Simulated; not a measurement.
# Zn18O18, r2SCAN +U: a self-consistent calculation at fixed positions

Program: an electronic-structure code (development build), plane waves with its own PAW datasets. The cell is a crystal's, with a point defect. It was generated, and needn't be a real material.

## Input

Lengths are in Å, energies in eV and positions fractional. Keys for the starting density, mixing and convergence are left out.

```yaml
crystal:
  lattice:
    - [9.8472698, 0.0, 0.0]
    - [-4.9236349, 8.52798581, 0.0]
    - [0.0, 0.0, 5.30111358]
  atoms:
    - { symbol: Zn, position: [0.111111111, 0.888888889, 0.0] }
    - { symbol: Zn, position: [0.111111111, 0.222222222, 0.0] }
    - { symbol: Zn, position: [0.118535972, 0.559267986, 0.004042837] }
    - { symbol: Zn, position: [0.444444444, 0.888888889, 0.0] }
    - { symbol: Zn, position: [0.444444444, 0.222222222, 0.0] }
    - { symbol: Zn, position: [0.444444444, 0.555555556, 0.0] }
    - { symbol: Zn, position: [0.777777778, 0.888888889, 0.0] }
    - { symbol: Zn, position: [0.774065347, 0.214797361, 0.004042837] }
    - { symbol: Zn, position: [0.774065347, 0.559267986, 0.004042837] }
    - { symbol: Zn, position: [0.222222222, 0.777777778, 0.5] }
    - { symbol: Zn, position: [0.222222222, 0.111111111, 0.5] }
    - { symbol: Zn, position: [0.222222222, 0.444444444, 0.5] }
    - { symbol: Zn, position: [0.555555556, 0.777777778, 0.5] }
    - { symbol: Zn, position: [0.555555556, 0.111111111, 0.5] }
    - { symbol: Zn, position: [0.555555556, 0.444444444, 0.5] }
    - { symbol: Zn, position: [0.888888889, 0.777777778, 0.5] }
    - { symbol: Zn, position: [0.888888889, 0.111111111, 0.5] }
    - { symbol: Zn, position: [0.888888889, 0.444444444, 0.487389868] }
    - { symbol: O, position: [0.111111111, 0.888888889, 0.379] }
    - { symbol: O, position: [0.111111111, 0.222222222, 0.379] }
    - { symbol: O, position: [0.111111111, 0.555555556, 0.379] }
    - { symbol: O, position: [0.444444444, 0.888888889, 0.379] }
    - { symbol: O, position: [0.444444444, 0.222222222, 0.379] }
    - { symbol: O, position: [0.444444444, 0.555555556, 0.379] }
    - { symbol: O, position: [0.777777778, 0.888888889, 0.379] }
    - { symbol: O, position: [0.777777778, 0.222222222, 0.379] }
    - { symbol: O, position: [0.777777778, 0.555555556, 0.379] }
    - { symbol: O, position: [0.222222222, 0.777777778, 0.879] }
    - { symbol: O, position: [0.222222222, 0.111111111, 0.879] }
    - { symbol: O, position: [0.222222222, 0.444444444, 0.879] }
    - { symbol: O, position: [0.555555556, 0.777777778, 0.879] }
    - { symbol: O, position: [0.555555556, 0.111111111, 0.879] }
    - { symbol: O, position: [0.555555556, 0.444444444, 0.879] }
    - { symbol: O, position: [0.888888889, 0.777777778, 0.879] }
    - { symbol: O, position: [0.888888889, 0.111111111, 0.879] }
    - { symbol: O, position: [0.888888889, 0.444444444, 0.879], spin: 1.0 }
kpoints:
  mp_grid: { grid: [2, 2, 4], shift: [0.0, 0.0, 0.5] }
magnetization:
  spin_polarized: true
scf:
  occupations: { method: fermi_dirac, width: 0.0236 }
hamiltonian:
  pseudopotentials: { kind: paw }
  xc: r2scan
  hubbard:
    projectors: all-electron-ortho-atomic
    sites: [{ species: O, l: p, u_eff: 6.92 }]
basis:
  ecutwfc: 500
total_charge: 1
```

## Result

- Free energy: -70082.2858 eV per cell, -1946.7302 eV per atom (its zero depends on the PAW datasets)
- Energy extrapolated to zero smearing: -70082.2858 eV per cell
- Valence electrons: 323
- k-points at the start of the run: 8 (the crystal's symmetry wasn't imposed)
- Spin: collinear

Electrons near each atom are the smooth valence density's integral over a sphere (radii in Å: Zn 1.40, O 0.95). The spheres may overlap, only waves up to 11 Å⁻¹ are summed, and the values aren't ionic charges. The spin moments are the program's own, from other spheres that don't overlap.

| Atom | Electrons | Spin moment, μB |
|---|---|---|
| Zn 1 | 11.56 | 0.00 |
| Zn 2 | 11.55 | 0.00 |
| Zn 3 | 11.54 | 0.03 |
| Zn 4 | 11.56 | 0.00 |
| Zn 5 | 11.55 | 0.00 |
| Zn 6 | 11.56 | 0.00 |
| Zn 7 | 11.56 | 0.00 |
| Zn 8 | 11.51 | 0.04 |
| Zn 9 | 11.54 | 0.03 |
| Zn 10 | 11.56 | 0.00 |
| Zn 11 | 11.55 | 0.00 |
| Zn 12 | 11.56 | 0.00 |
| Zn 13 | 11.55 | 0.00 |
| Zn 14 | 11.56 | 0.00 |
| Zn 15 | 11.56 | 0.00 |
| Zn 16 | 11.56 | 0.00 |
| Zn 17 | 11.56 | 0.00 |
| Zn 18 | 11.54 | 0.01 |
| O 19 | 5.81 | 0.00 |
| O 20 | 5.81 | 0.00 |
| O 21 | 5.81 | 0.00 |
| O 22 | 5.81 | 0.00 |
| O 23 | 5.81 | 0.00 |
| O 24 | 5.81 | 0.00 |
| O 25 | 5.81 | 0.00 |
| O 26 | 5.81 | 0.01 |
| O 27 | 5.81 | 0.00 |
| O 28 | 5.80 | 0.02 |
| O 29 | 5.81 | 0.00 |
| O 30 | 5.81 | 0.00 |
| O 31 | 5.80 | 0.00 |
| O 32 | 5.80 | 0.02 |
| O 33 | 5.81 | 0.00 |
| O 34 | 5.80 | 0.02 |
| O 35 | 5.80 | 0.02 |
| O 36 | 5.56 | 0.71 |

Long-wave Fourier components of the smooth valence density, as its integral over the cell times exp(-iG·r), in electrons:

| h k l | d, Å | Re | Im |
|---|---|---|---|
| 0 1 0 | 8.528 | 0.92 | 0.67 |
| 1 0 0 | 8.528 | -1.06 | -0.52 |
| 1 -1 0 | 8.528 | 0.98 | 0.66 |
| 0 0 1 | 5.301 | -0.28 | -1.83 |
| 1 1 0 | 4.924 | 0.70 | 1.23 |
| 1 -2 0 | 4.924 | -1.41 | 0.01 |
| 2 -1 0 | 4.924 | 0.74 | 1.28 |
| 0 1 1 | 4.502 | 0.37 | 1.86 |
| 0 1 -1 | 4.502 | 1.16 | -0.72 |
| 1 0 1 | 4.502 | 0.04 | -1.41 |
| 1 0 -1 | 4.502 | -1.84 | 0.61 |
| 1 -1 1 | 4.502 | 0.40 | 1.89 |
| 1 -1 -1 | 4.502 | 1.21 | -0.74 |
| 0 2 0 | 4.264 | -0.47 | -1.57 |

This state isn't known to be the ground state.
